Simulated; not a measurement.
# Ag2Ge2Ca, PBE: a self-consistent calculation at fixed positions

Program: an electronic-structure code (development build), plane waves with its own PAW datasets. The cell is strained, with displaced atoms. It was generated, and needn't be a real material.

## Input

Lengths are in Å, energies in eV and positions fractional. Keys for the starting density, mixing and convergence are left out.

```yaml
crystal:
  lattice:
    - [0.0388, 4.469243, -0.017096]
    - [4.300687, 0.0388, 0.006534]
    - [2.161497, 2.275598, -5.452185]
  atoms:
    - { symbol: Ag, position: [0.717275, 0.25947, 0.49861] }
    - { symbol: Ag, position: [0.245997, 0.810654, 0.490081] }
    - { symbol: Ge, position: [0.390604, 0.406873, 0.210613] }
    - { symbol: Ge, position: [0.655398, 0.611197, 0.768266] }
    - { symbol: Ca, position: [0.030485, 0.053883, 0.99916] }
kpoints:
  mp_grid: { grid: [5, 5, 4], shift: [0.5, 0.5, 0.5] }
magnetization:
  spin_polarized: false
scf:
  occupations: { method: fermi_dirac }
  lower_state_search: "off"
hamiltonian:
  pseudopotentials: { kind: paw }
  xc: pbe
basis:
  ecutwfc: 420
```

## Result

- Free energy: -25589.2333 eV per cell, -5117.8467 eV per atom (its zero depends on the PAW datasets)
- Energy extrapolated to zero smearing: -25589.2034 eV per cell
- Valence electrons: 76
- k-points at the start of the run: 50
- Spin: not polarised

Electrons near each atom are the smooth valence density's integral over a sphere (radii in Å: Ag 1.40, Ge 1.40, Ca 1.40). The spheres may overlap, only waves up to 11 Å⁻¹ are summed, and the values aren't ionic charges.

| Atom | Electrons |
|---|---|
| Ag 1 | 18.16 |
| Ag 2 | 18.17 |
| Ge 3 | 13.05 |
| Ge 4 | 13.05 |
| Ca 5 | 8.40 |

Long-wave Fourier components of the smooth valence density, as its integral over the cell times exp(-iG·r), in electrons:

| h k l | d, Å | Re | Im |
|---|---|---|---|
| 0 0 1 | 5.447 | -20.8 | -0.85 |
| 1 0 1 | 4.146 | -10.4 | 0.47 |
| 1 0 0 | 4.123 | -10.9 | 0.53 |
| 0 1 0 | 4.004 | -6.70 | -2.33 |
| 0 1 1 | 3.995 | -13.8 | -1.67 |
| 1 1 1 | 3.126 | -0.80 | -3.79 |
| 1 -1 0 | 3.071 | 0.56 | -9.32 |
| 1 0 2 | 2.829 | 11.2 | -1.20 |
| 1 0 -1 | 2.807 | 18.9 | -3.16 |
| 0 1 -1 | 2.779 | 8.72 | -1.64 |
| 0 1 2 | 2.770 | 17.3 | -1.31 |
| 0 0 2 | 2.723 | 11.5 | -0.56 |
| 1 1 2 | 2.715 | 32.0 | -3.64 |
| 1 1 0 | 2.708 | 28.5 | -5.28 |

This state isn't known to be the ground state.
